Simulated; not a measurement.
# P3Ni2Y2, a composed functional: a self-consistent calculation at fixed positions

Program: an electronic-structure code (development build), plane waves with its own PAW datasets. The cell is a crystal's, with a point defect. It was generated, and needn't be a real material.

## Input

Lengths are in Å, energies in eV and positions fractional. Keys for the starting density, mixing and convergence are left out.

```yaml
crystal:
  lattice:
    - [2.644776, 2.714735, -0.025975]
    - [2.669053, -2.738753, 0.00601]
    - [0.036584, 0.057985, -9.745444]
  atoms:
    - { symbol: P, position: [0.23316, 0.268653, 0.02165] }
    - { symbol: Ni, position: [0.239099, 0.279103, 0.513296] }
    - { symbol: Ni, position: [0.737885, 0.778521, 0.531338] }
    - { symbol: "Y", position: [0.176549, 0.82323, 0.783367] }
    - { symbol: "Y", position: [0.665693, 0.291099, 0.237543] }
    - { symbol: P, position: [0.214753, 0.628557, 0.318022] }
    - { symbol: P, position: [0.736149, 0.243803, 0.662946] }
kpoints:
  mp_grid: { grid: [5, 5, 2], shift: [0.5, 0.5, 0.0] }
magnetization:
  spin_polarized: false
scf:
  occupations: { method: fermi_dirac }
  lower_state_search: "off"
hamiltonian:
  pseudopotentials: { kind: paw }
  xc: { exchange: rpw86, correlation: lda }
total_charge: -2
basis:
  ecutwfc: 420
```

## Result

- Free energy: -21992.9866 eV per cell, -3141.8552 eV per atom (its zero depends on the PAW datasets)
- Energy extrapolated to zero smearing: -21992.8937 eV per cell
- Valence electrons: 75
- k-points at the start of the run: 26
- Spin: not polarised

Electrons near each atom are the smooth valence density's integral over a sphere (radii in Å: P 1.39, Ni 1.38, Y 1.40). The spheres may overlap, only waves up to 11 Å⁻¹ are summed, and the values aren't ionic charges.

| Atom | Electrons |
|---|---|
| P 1 | 4.65 |
| Ni 2 | 17.89 |
| Ni 3 | 17.89 |
| Y 4 | 9.08 |
| Y 5 | 9.37 |
| P 6 | 5.06 |
| P 7 | 5.10 |

Long-wave Fourier components of the smooth valence density, as its integral over the cell times exp(-iG·r), in electrons:

| h k l | d, Å | Re | Im |
|---|---|---|---|
| 0 0 1 | 9.745 | -31.4 | 3.77 |
| 0 0 2 | 4.872 | 15.1 | -8.32 |
| 0 1 0 | 3.823 | -0.99 | -4.25 |
| 1 0 0 | 3.788 | 0.15 | -3.14 |
| 0 1 -1 | 3.562 | 10.6 | -7.75 |
| 0 1 1 | 3.555 | -8.79 | 5.27 |
| 1 0 1 | 3.547 | 5.02 | 1.72 |
| 1 0 -1 | 3.515 | -3.85 | -8.39 |
| 0 0 3 | 3.248 | -23.7 | 12.3 |
| 0 1 -2 | 3.012 | 2.62 | -1.49 |
| 1 0 2 | 3.011 | 8.63 | -0.58 |
| 0 1 2 | 3.003 | -3.22 | -2.32 |
| 1 0 -2 | 2.971 | -7.66 | -4.49 |
| 1 -1 0 | 2.727 | 17.7 | 0.52 |

This state isn't known to be the ground state.
